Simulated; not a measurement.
# Br4Zn8N4, PBE: a self-consistent calculation at fixed positions

Program: an electronic-structure code (development build), plane waves with its own PAW datasets. The cell is strained, with displaced atoms. It was generated, and needn't be a real material.

## Input

Lengths are in Å, energies in eV and positions fractional. Keys for the starting density, mixing and convergence are left out.

```yaml
crystal:
  lattice:
    - [6.399063, 0.003705, 0.218656]
    - [0.004556, 7.402672, 0.095233]
    - [0.214158, 0.075863, 6.247018]
  atoms:
    - { symbol: Br, position: [0.404128, 0.370337, 0.349233] }
    - { symbol: Br, position: [0.5687, 0.625912, 0.901106] }
    - { symbol: Br, position: [0.068349, 0.897959, 0.879344] }
    - { symbol: Br, position: [0.900663, 0.131366, 0.353455] }
    - { symbol: Zn, position: [0.619554, 0.691127, 0.356499] }
    - { symbol: Zn, position: [0.369515, 0.32992, 0.827589] }
    - { symbol: Zn, position: [0.858168, 0.18925, 0.841729] }
    - { symbol: Zn, position: [0.131916, 0.803517, 0.317678] }
    - { symbol: Zn, position: [0.483658, 0.961796, 0.652534] }
    - { symbol: Zn, position: [0.542346, 0.017983, 0.136407] }
    - { symbol: Zn, position: [0.032218, 0.487568, 0.166775] }
    - { symbol: Zn, position: [0.992656, 0.539736, 0.608048] }
    - { symbol: "N", position: [0.41353, 0.883973, 0.347211] }
    - { symbol: "N", position: [0.59335, 0.110366, 0.881979] }
    - { symbol: "N", position: [0.072888, 0.337022, 0.896979] }
    - { symbol: "N", position: [0.94444, 0.642713, 0.357547] }
kpoints:
  mp_grid: { grid: [3, 3, 3], shift: [0.5, 0.0, 0.5] }
magnetization:
  spin_polarized: false
scf:
  occupations: { method: fermi_dirac }
  lower_state_search: "off"
hamiltonian:
  pseudopotentials: { kind: paw }
  xc: pbe
basis:
  ecutwfc: 420
```

## Result

- Free energy: -39223.2383 eV per cell, -2451.4524 eV per atom (its zero depends on the PAW datasets)
- Energy extrapolated to zero smearing: -39223.2383 eV per cell
- Valence electrons: 144
- k-points at the start of the run: 14
- Spin: not polarised

Electrons near each atom are the smooth valence density's integral over a sphere (radii in Å: Br 1.40, Zn 1.40, N 1.02). The spheres may overlap, only waves up to 11 Å⁻¹ are summed, and the values aren't ionic charges.

| Atom | Electrons |
|---|---|
| Br 1 | 6.05 |
| Br 2 | 6.08 |
| Br 3 | 6.10 |
| Br 4 | 6.06 |
| Zn 5 | 11.30 |
| Zn 6 | 11.31 |
| Zn 7 | 12.03 |
| Zn 8 | 12.08 |
| Zn 9 | 11.22 |
| Zn 10 | 12.25 |
| Zn 11 | 11.79 |
| Zn 12 | 11.47 |
| N 13 | 4.95 |
| N 14 | 5.05 |
| N 15 | 4.82 |
| N 16 | 5.26 |

Long-wave Fourier components of the smooth valence density, as its integral over the cell times exp(-iG·r), in electrons:

| h k l | d, Å | Re | Im |
|---|---|---|---|
| 0 1 0 | 7.401 | 0.86 | 2.82 |
| 1 0 0 | 6.388 | -0.29 | -0.22 |
| 0 0 1 | 6.235 | 1.31 | -5.01 |
| 1 -1 0 | 4.836 | -28.3 | 6.50 |
| 1 1 0 | 4.835 | -24.6 | 5.15 |
| 0 1 1 | 4.828 | 30.7 | -20.2 |
| 0 1 -1 | 4.711 | -21.3 | -25.9 |
| 1 0 1 | 4.622 | -3.45 | -2.64 |
| 1 0 -1 | 4.317 | -0.34 | 5.03 |
| 1 1 1 | 3.954 | 1.99 | 9.57 |
| 1 -1 1 | 3.889 | -3.65 | 13.8 |
| 1 -1 -1 | 3.757 | 7.30 | 4.84 |
| 1 1 -1 | 3.701 | 7.07 | 5.27 |
| 0 2 0 | 3.700 | 7.73 | -0.37 |

This state isn't known to be the ground state.
